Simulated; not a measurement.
# N, Hartree-Fock: a self-consistent calculation at fixed positions

Program: an electronic-structure code (development build), plane waves with its own PAW datasets. The cell is a known structure type with other elements put in, at an estimated volume. It was generated, and needn't be a real material.

## Input

Lengths are in Å, energies in eV and positions fractional. Keys for the starting density, mixing and convergence are left out.

```yaml
crystal:
  lattice:
    - [-1.21335, 1.21335, 1.21335]
    - [1.21335, -1.21335, 1.21335]
    - [1.21335, 1.21335, -1.21335]
  atoms:
    - { symbol: "N", position: [0.0, 0.0, 0.0] }
kpoints:
  mp_grid: { grid: [6, 6, 6], shift: [0, 0, 0] }
magnetization:
  spin_polarized: false
scf:
  occupations: { method: fermi_dirac, width: 0.0779 }
hamiltonian:
  pseudopotentials: { kind: paw }
  xc: hf
basis:
  ecutwfc: 420
```

## Result

The hybrid ran on the mesh above. Its free energy and density were then corrected to a 10×10×10 mesh, by adding the change that a PBE run showed between the two meshes.

- Free energy: -369.2635 eV per cell, -369.2635 eV per atom (its zero depends on the PAW datasets)
- Valence electrons: 5
- k-points at the start of the run: 16
- Spin: not polarised

Electrons near each atom are the smooth valence density's integral over a sphere (radii in Å: N 1.02). The spheres may overlap, only waves up to 11 Å⁻¹ are summed, and the values aren't ionic charges.

| Atom | Electrons |
|---|---|
| N 1 | 4.27 |

Long-wave Fourier components of the smooth valence density, as its integral over the cell times exp(-iG·r), in electrons:

| h k l | d, Å | Re | Im |
|---|---|---|---|
| 0 0 1 | 1.716 | 1.34 | 0.00 |
| 0 1 0 | 1.716 | 1.34 | 0.00 |
| 0 1 -1 | 1.716 | 1.34 | 0.00 |
| 1 0 0 | 1.716 | 1.34 | 0.00 |
| 1 0 -1 | 1.716 | 1.34 | 0.00 |
| 1 -1 0 | 1.716 | 1.34 | 0.00 |
| 1 1 -1 | 1.213 | 0.42 | 0.00 |
| 1 -1 1 | 1.213 | 0.42 | 0.00 |
| 1 -1 -1 | 1.213 | 0.42 | 0.00 |
| 0 2 -1 | 0.991 | 0.16 | 0.00 |
| 1 1 0 | 0.991 | 0.16 | 0.00 |
| 1 1 -2 | 0.991 | 0.16 | 0.00 |
| 2 0 -1 | 0.991 | 0.16 | 0.00 |
| 0 1 1 | 0.991 | 0.16 | 0.00 |

A later search on this cell and these settings reached a lower state, so the state above isn't the ground state.
